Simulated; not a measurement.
# Rh2Pb4, a composed functional: a self-consistent calculation at fixed positions

Program: an electronic-structure code (development build), plane waves with its own PAW datasets. The cell is strained, with displaced atoms. It was generated, and needn't be a real material.

## Input

Lengths are in Å, energies in eV and positions fractional. Keys for the starting density, mixing and convergence are left out.

```yaml
crystal:
  lattice:
    - [-3.235316, 3.154033, 2.839409]
    - [3.363522, -3.213689, 3.052885]
    - [3.233061, 3.211435, -2.907199]
  atoms:
    - { symbol: Rh, position: [0.198198, 0.237407, 0.981907] }
    - { symbol: Rh, position: [0.765243, 0.75032, 0.050761] }
    - { symbol: Pb, position: [0.681407, 0.223486, 0.857607] }
    - { symbol: Pb, position: [0.190412, 0.369586, 0.542071] }
    - { symbol: Pb, position: [0.323568, 0.809312, 0.171751] }
    - { symbol: Pb, position: [0.892402, 0.691638, 0.505465] }
kpoints:
  mp_grid: { grid: [4, 4, 4], shift: [0.0, 0.5, 0.5] }
magnetization:
  spin_polarized: false
scf:
  occupations: { method: fermi_dirac }
  lower_state_search: "off"
hamiltonian:
  pseudopotentials: { kind: paw }
  xc: { exchange: { slater: 0.41, pbe: 0.59 }, correlation: lda }
basis:
  ecutwfc: 420
```

## Result

- Free energy: -60117.2730 eV per cell, -10019.5455 eV per atom (its zero depends on the PAW datasets)
- Energy extrapolated to zero smearing: -60117.2203 eV per cell
- Valence electrons: 90
- k-points at the start of the run: 32
- Spin: not polarised

Electrons near each atom are the smooth valence density's integral over a sphere (radii in Å: Rh 1.40, Pb 1.40). The spheres may overlap, only waves up to 11 Å⁻¹ are summed, and the values aren't ionic charges.

| Atom | Electrons |
|---|---|
| Rh 1 | 16.42 |
| Rh 2 | 16.51 |
| Pb 3 | 12.26 |
| Pb 4 | 12.23 |
| Pb 5 | 12.22 |
| Pb 6 | 12.27 |

Long-wave Fourier components of the smooth valence density, as its integral over the cell times exp(-iG·r), in electrons:

| h k l | d, Å | Re | Im |
|---|---|---|---|
| 1 -1 0 | 4.579 | 14.5 | -0.21 |
| 0 0 1 | 4.579 | 17.9 | -0.75 |
| 0 1 0 | 4.490 | -4.11 | 1.56 |
| 0 1 -1 | 4.367 | -9.34 | -0.90 |
| 1 0 -1 | 4.298 | -3.43 | 2.26 |
| 1 0 0 | 4.278 | 8.43 | -2.25 |
| 1 -1 -1 | 3.296 | 7.47 | 1.75 |
| 1 -1 1 | 3.182 | 7.31 | 1.09 |
| 1 1 -1 | 2.943 | 7.40 | -10.1 |
| 1 -2 0 | 2.673 | -16.6 | -1.92 |
| 0 1 1 | 2.652 | 24.7 | -5.41 |
| 1 -2 1 | 2.616 | 16.2 | 1.08 |
| 1 0 -2 | 2.591 | 18.1 | 1.18 |
| 1 0 1 | 2.577 | -10.3 | 3.94 |

This state isn't known to be the ground state.
